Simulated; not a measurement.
# Br6Ru2, r2SCAN: a self-consistent calculation at fixed positions

Program: an electronic-structure code (development build), plane waves with its own PAW datasets. The cell matches entry 1535293 of the Crystallography Open Database, at 1.023 times its volume per atom.

## Input

Lengths are in Å, energies in eV and positions fractional. Keys for the starting density, mixing and convergence are left out.

```yaml
crystal:
  lattice:
    - [6.57038448, 0.0, 0.0]
    - [-3.28519224, 5.69011517, 0.0]
    - [0.0, 0.0, 5.92921409]
  atoms:
    - { symbol: Br, position: [0.31, 0.0, 0.25] }
    - { symbol: Br, position: [0.31, 0.31, 0.75] }
    - { symbol: Br, position: [0.0, 0.31, 0.25] }
    - { symbol: Br, position: [0.69, 0.0, 0.75] }
    - { symbol: Br, position: [0.69, 0.69, 0.25] }
    - { symbol: Br, position: [0.0, 0.69, 0.75] }
    - { symbol: Ru, position: [0.0, 0.0, 0.0] }
    - { symbol: Ru, position: [0.0, 0.0, 0.5] }
kpoints:
  mp_grid: { grid: [3, 3, 3], shift: [0.0, 0.0, 0.5] }
magnetization:
  spin_polarized: false
scf:
  occupations: { method: fermi_dirac }
  lower_state_search: "off"
hamiltonian:
  pseudopotentials: { kind: paw }
  xc: r2scan
basis:
  ecutwfc: 500
```

## Result

- Free energy: -28542.0752 eV per cell, -3567.7594 eV per atom (its zero depends on the PAW datasets)
- Energy extrapolated to zero smearing: -28541.9987 eV per cell
- Valence electrons: 74
- k-points at the start of the run: 6
- Spin: not polarised

Electrons near each atom are the smooth valence density's integral over a sphere (radii in Å: Br 1.40, Ru 1.40). The spheres may overlap, only waves up to 11 Å⁻¹ are summed, and the values aren't ionic charges.

| Atom | Electrons |
|---|---|
| Br 1 | 6.12 |
| Br 2 | 6.12 |
| Br 3 | 6.12 |
| Br 4 | 6.12 |
| Br 5 | 6.12 |
| Br 6 | 6.12 |
| Ru 7 | 15.07 |
| Ru 8 | 15.07 |

Long-wave Fourier components of the smooth valence density, as the integral over the cell of the density times exp(-iG·r), in electrons:

| h k l | d, Å | Re | Im |
|---|---|---|---|
| 0 1 0 | 5.690 | 30.0 | 0.00 |
| 1 0 0 | 5.690 | 30.0 | 0.00 |
| 1 -1 0 | 5.690 | 30.0 | 0.00 |
| 1 1 0 | 3.285 | 11.1 | 0.00 |
| 1 -2 0 | 3.285 | 11.1 | 0.00 |
| 2 -1 0 | 3.285 | 11.1 | 0.00 |
| 0 0 2 | 2.965 | 2.20 | 0.00 |
| 1 1 1 | 2.874 | -13.1 | 0.00 |
| 1 1 -1 | 2.874 | 13.1 | 0.00 |
| 1 -2 1 | 2.874 | -13.1 | 0.00 |
| 1 -2 -1 | 2.874 | 13.1 | 0.00 |
| 2 -1 1 | 2.874 | 13.1 | 0.00 |
| 2 -1 -1 | 2.874 | -13.1 | 0.00 |
| 0 2 0 | 2.845 | 15.5 | 0.00 |

This state isn't known to be the ground state.
